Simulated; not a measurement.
# Sb4Cu2La2, LDA: a self-consistent calculation at fixed positions

Program: an electronic-structure code (development build), plane waves with its own PAW datasets. The cell is a known structure type with other elements put in, at an estimated volume. It was generated, and needn't be a real material.

## Input

Lengths are in Å, energies in eV and positions fractional. Keys for the starting density, mixing and convergence are left out.

```yaml
crystal:
  lattice:
    - [4.371602, 0.0, 0.0]
    - [0.0, 4.371602, 0.0]
    - [0.0, 0.0, 10.319809]
  atoms:
    - { symbol: Sb, position: [0.25, 0.25, 0.6565] }
    - { symbol: Sb, position: [0.75, 0.75, 0.3435] }
    - { symbol: Cu, position: [0.75, 0.25, 0.0] }
    - { symbol: Cu, position: [0.25, 0.75, 0.0] }
    - { symbol: La, position: [0.25, 0.25, 0.2503] }
    - { symbol: La, position: [0.75, 0.75, 0.7497] }
    - { symbol: Sb, position: [0.75, 0.25, 0.5] }
    - { symbol: Sb, position: [0.25, 0.75, 0.5] }
kpoints:
  mp_grid: { grid: [4, 4, 2], shift: [0.5, 0.5, 0.5] }
magnetization:
  spin_polarized: false
scf:
  occupations: { method: fermi_dirac, width: 0.0343 }
  lower_state_search: "off"
hamiltonian:
  pseudopotentials: { kind: paw }
  xc: lda
basis:
  ecutwfc: 420
```

## Result

- Free energy: -50602.3284 eV per cell, -6325.2910 eV per atom (its zero depends on the PAW datasets)
- Energy extrapolated to zero smearing: -50602.3032 eV per cell
- Valence electrons: 120
- k-points at the start of the run: 3
- Spin: not polarised

Electrons near each atom are the smooth valence density's integral over a sphere (radii in Å: Sb 1.40, Cu 1.40, La 1.40). The spheres may overlap, only waves up to 11 Å⁻¹ are summed, and the values aren't ionic charges.

| Atom | Electrons |
|---|---|
| Sb 1 | 13.47 |
| Sb 2 | 13.47 |
| Cu 3 | 18.12 |
| Cu 4 | 18.12 |
| La 5 | 8.25 |
| La 6 | 8.25 |
| Sb 7 | 13.54 |
| Sb 8 | 13.54 |

Long-wave Fourier components of the smooth valence density, as its integral over the cell times exp(-iG·r), in electrons:

| h k l | d, Å | Re | Im |
|---|---|---|---|
| 0 0 1 | 10.320 | -7.07 | 0.00 |
| 0 0 2 | 5.160 | 34.5 | 0.00 |
| 0 1 1 | 4.025 | 6.20 | 0.00 |
| 0 1 -1 | 4.025 | -6.20 | 0.00 |
| 1 0 1 | 4.025 | 6.20 | 0.00 |
| 1 0 -1 | 4.025 | -6.20 | 0.00 |
| 0 0 3 | 3.440 | 30.8 | 0.00 |
| 0 1 2 | 3.336 | -17.5 | 0.00 |
| 0 1 -2 | 3.336 | 17.5 | 0.00 |
| 1 0 2 | 3.336 | -17.5 | 0.00 |
| 1 0 -2 | 3.336 | 17.5 | 0.00 |
| 1 1 0 | 3.091 | 21.1 | 0.00 |
| 1 -1 0 | 3.091 | -21.1 | 0.00 |
| 1 1 1 | 2.961 | 21.1 | 0.00 |

This state isn't known to be the ground state.
